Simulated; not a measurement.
# V2O2, r2SCAN +U: a self-consistent calculation at fixed positions

Program: an electronic-structure code (development build), plane waves with its own PAW datasets. The cell is a known structure type with other elements put in, at an estimated volume. It was generated, and needn't be a real material.

## Input

Lengths are in Å, energies in eV and positions fractional. Keys for the starting density, mixing and convergence are left out.

```yaml
crystal:
  lattice:
    - [4.41901313, 2.20950657, 2.20950657]
    - [2.20950657, 4.41901313, 2.20950657]
    - [2.20950657, 2.20950657, 4.41901313]
  atoms:
    - { symbol: V, position: [0.0, 0.0, 0.0], spin: 2.1 }
    - { symbol: V, position: [0.5, 0.5, 0.5], spin: 2.1 }
    - { symbol: O, position: [0.25, 0.25, 0.25] }
    - { symbol: O, position: [0.75, 0.75, 0.75] }
  symmetry: { detect: false, time_reversal: true }
kpoints:
  mp_grid: { grid: [7, 7, 7], shift: [0.0, 0.0, 0.0] }
magnetization:
  spin_polarized: true
scf:
  occupations: { method: fermi_dirac, width: 0.0284 }
hamiltonian:
  pseudopotentials: { kind: paw }
  xc: r2scan
  hubbard:
    projectors: all-electron-ortho-atomic
    sites: [{ species: V, l: d, u_eff: 5.89 }]
basis:
  ecutwfc: 500
```

## Result

- Free energy: -6971.2562 eV per cell, -1742.8141 eV per atom (its zero depends on the PAW datasets)
- Energy extrapolated to zero smearing: -6971.2562 eV per cell
- Valence electrons: 38
- k-points at the start of the run: 172
- Spin: collinear
- Total spin moment of the cell: about 0.0 μB

Electrons near each atom are the smooth valence density's integral over a sphere (radii in Å: V 1.40, O 0.95). The spheres may overlap, only waves up to 11 Å⁻¹ are summed, and the values aren't ionic charges. The spin moments are the program's own, from other spheres that don't overlap.

| Atom | Electrons | Spin moment, μB |
|---|---|---|
| V 1 | 12.11 | -2.37 |
| V 2 | 12.11 | 2.37 |
| O 3 | 5.80 | 0.00 |
| O 4 | 5.80 | 0.00 |

Long-wave Fourier components of the smooth valence density, as its integral over the cell times exp(-iG·r), in electrons:

| h k l | d, Å | Re | Im |
|---|---|---|---|
| 2 2 2 | 2.551 | 6.78 | 0.00 |
| 0 1 1 | 2.551 | 6.77 | 0.00 |
| 1 0 1 | 2.551 | 6.77 | 0.00 |
| 1 1 0 | 2.551 | 6.77 | 0.00 |
| 1 1 2 | 2.209 | 19.9 | 0.00 |
| 1 2 1 | 2.209 | 19.9 | 0.00 |
| 2 1 1 | 2.209 | 19.9 | 0.00 |
| 2 3 3 | 1.562 | 12.2 | 0.00 |
| 3 2 3 | 1.562 | 12.2 | 0.00 |
| 3 3 2 | 1.562 | 12.2 | 0.00 |
| 0 1 -1 | 1.562 | 12.2 | 0.00 |
| 1 0 -1 | 1.562 | 12.2 | 0.00 |
| 1 -1 0 | 1.562 | 12.2 | 0.00 |
| 3 4 3 | 1.332 | 3.28 | 0.00 |

This state isn't known to be the ground state.
